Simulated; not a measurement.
# O4Na2Mn2, PBE: a self-consistent calculation at fixed positions

Program: an electronic-structure code (development build), plane waves with its own PAW datasets. The cell is disordered. It was generated, and needn't be a real material.

## Input

Lengths are in Å, energies in eV and positions fractional. Keys for the starting density, mixing and convergence are left out.

```yaml
crystal:
  lattice:
    - [4.454562, 0.601113, 0.188306]
    - [0.254674, 3.894849, -0.210031]
    - [0.017033, 0.236044, 4.992567]
  atoms:
    - { symbol: O, position: [0.972954, 0.958552, 0.359082] }
    - { symbol: O, position: [0.745242, 0.625722, 0.033017] }
    - { symbol: O, position: [0.047442, 0.453971, 0.88475] }
    - { symbol: O, position: [0.709286, 0.800157, 0.505162] }
    - { symbol: Na, position: [0.219295, 0.912307, 0.831443] }
    - { symbol: Na, position: [0.590948, 0.319541, 0.625192] }
    - { symbol: Mn, position: [0.071103, 0.431188, 0.477703] }
    - { symbol: Mn, position: [0.421254, 0.366168, 0.119335] }
kpoints:
  mp_grid: { grid: [4, 5, 4], shift: [0.5, 0.0, 0.5] }
magnetization:
  spin_polarized: false
scf:
  occupations: { method: fermi_dirac }
  lower_state_search: "off"
hamiltonian:
  pseudopotentials: { kind: paw }
  xc: pbe
basis:
  ecutwfc: 420
```

## Result

- Free energy: -13027.9457 eV per cell, -1628.4932 eV per atom (its zero depends on the PAW datasets)
- Energy extrapolated to zero smearing: -13027.7930 eV per cell
- Valence electrons: 72
- k-points at the start of the run: 40
- Spin: not polarised

Electrons near each atom are the smooth valence density's integral over a sphere (radii in Å: O 0.95, Na 1.40, Mn 1.40). The spheres may overlap, only waves up to 11 Å⁻¹ are summed, and the values aren't ionic charges.

| Atom | Electrons |
|---|---|
| O 1 | 5.54 |
| O 2 | 5.58 |
| O 3 | 5.68 |
| O 4 | 5.62 |
| Na 5 | 8.78 |
| Na 6 | 9.01 |
| Mn 7 | 14.98 |
| Mn 8 | 14.59 |

Long-wave Fourier components of the smooth valence density, as the integral over the cell of the density times exp(-iG·r), in electrons:

| h k l | d, Å | Re | Im |
|---|---|---|---|
| 0 0 1 | 4.991 | -4.56 | 0.17 |
| 1 0 0 | 4.406 | 3.83 | -5.12 |
| 0 1 0 | 3.833 | -17.3 | -8.33 |
| 1 0 1 | 3.395 | -9.45 | -4.88 |
| 1 1 0 | 3.221 | -6.10 | 8.18 |
| 1 0 -1 | 3.218 | -11.7 | -8.08 |
| 0 1 -1 | 3.065 | 1.40 | -1.79 |
| 0 1 1 | 3.015 | -3.50 | 5.60 |
| 1 1 1 | 2.738 | 14.5 | 0.25 |
| 1 1 -1 | 2.676 | -3.10 | -4.19 |
| 1 -1 0 | 2.646 | 7.01 | -6.43 |
| 0 0 2 | 2.495 | 13.1 | -1.79 |
| 1 -1 1 | 2.382 | 12.2 | -22.7 |
| 1 -1 -1 | 2.297 | 0.54 | 2.36 |

This state isn't known to be the ground state. Spin polarisation was switched off, and a magnetic state may lie much lower.
